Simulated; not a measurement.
# Mn2F4, r2SCAN +U: a self-consistent calculation at fixed positions

Program: an electronic-structure code (development build), plane waves with its own PAW datasets. The cell is a known structure type with other elements put in, at an estimated volume. It was generated, and needn't be a real material.

## Input

Lengths are in Å, energies in eV and positions fractional. Keys for the starting density, mixing and convergence are left out.

```yaml
crystal:
  lattice:
    - [2.48142, 4.96284, 2.48142]
    - [2.48142, 0.0, 2.48142]
    - [-2.48142, 0.0, 2.48142]
  atoms:
    - { symbol: Mn, position: [0.0, 0.0, 0.0], spin: 4.5 }
    - { symbol: Mn, position: [0.5, 0.0, 0.5], spin: 4.5 }
    - { symbol: F, position: [0.25, 0.25, 0.0], spin: 0.0 }
    - { symbol: F, position: [0.75, 0.25, 0.5], spin: 0.0 }
    - { symbol: F, position: [0.25, 0.75, 0.5], spin: 0.0 }
    - { symbol: F, position: [0.75, 0.75, 0.0], spin: 0.0 }
kpoints:
  mp_grid: { grid: [4, 6, 5], shift: [0.5, 0.0, 0.5] }
magnetization:
  spin_polarized: true
scf:
  occupations: { method: methfessel_paxton, width: 0.0428 }
  lower_state_search: full
hamiltonian:
  pseudopotentials: { kind: paw }
  xc: r2scan
  hubbard:
    projectors: all-electron-ortho-atomic
    sites: [{ species: Mn, l: d, u_eff: 1.32 }]
basis:
  ecutwfc: 500
```

## Result

- Free energy: -11051.8824 eV per cell, -1841.9804 eV per atom (its zero depends on the PAW datasets)
- Energy extrapolated to zero smearing: -11051.8824 eV per cell
- Valence electrons: 58
- k-points at the start of the run: 60 (the crystal's symmetry wasn't imposed)
- Spin: collinear
- Total spin moment of the cell: about 0.0 μB

Electrons near each atom are the smooth valence density's integral over a sphere (radii in Å: Mn 1.40, F 0.96). The spheres may overlap, only waves up to 11 Å⁻¹ are summed, and the values aren't ionic charges. The spin moments are the program's own, from other spheres that don't overlap.

| Atom | Electrons | Spin moment, μB |
|---|---|---|
| Mn 1 | 14.20 | -4.30 |
| Mn 2 | 14.20 | 4.30 |
| F 3 | 6.82 | 0.00 |
| F 4 | 6.82 | 0.00 |
| F 5 | 6.82 | 0.00 |
| F 6 | 6.82 | 0.00 |

Long-wave Fourier components of the smooth valence density, as its integral over the cell times exp(-iG·r), in electrons:

| h k l | d, Å | Re | Im |
|---|---|---|---|
| 0 1 0 | 2.865 | 20.2 | 0.00 |
| 1 0 1 | 2.865 | 20.2 | 0.00 |
| 1 0 -1 | 2.865 | 20.2 | 0.00 |
| 2 1 0 | 2.865 | 20.2 | 0.00 |
| 1 1 1 | 2.481 | -1.30 | 0.00 |
| 1 1 -1 | 2.481 | -1.30 | 0.00 |
| 2 0 0 | 2.481 | -1.29 | 0.00 |
| 0 0 2 | 1.755 | 27.0 | 0.00 |
| 1 -1 1 | 1.755 | 27.0 | 0.00 |
| 1 -1 -1 | 1.755 | 27.0 | 0.00 |
| 2 2 0 | 1.755 | 27.0 | 0.00 |
| 3 1 1 | 1.755 | 27.0 | 0.00 |
| 3 1 -1 | 1.755 | 27.0 | 0.00 |
| 0 1 2 | 1.496 | 10.7 | 0.00 |

This state isn't known to be the ground state.
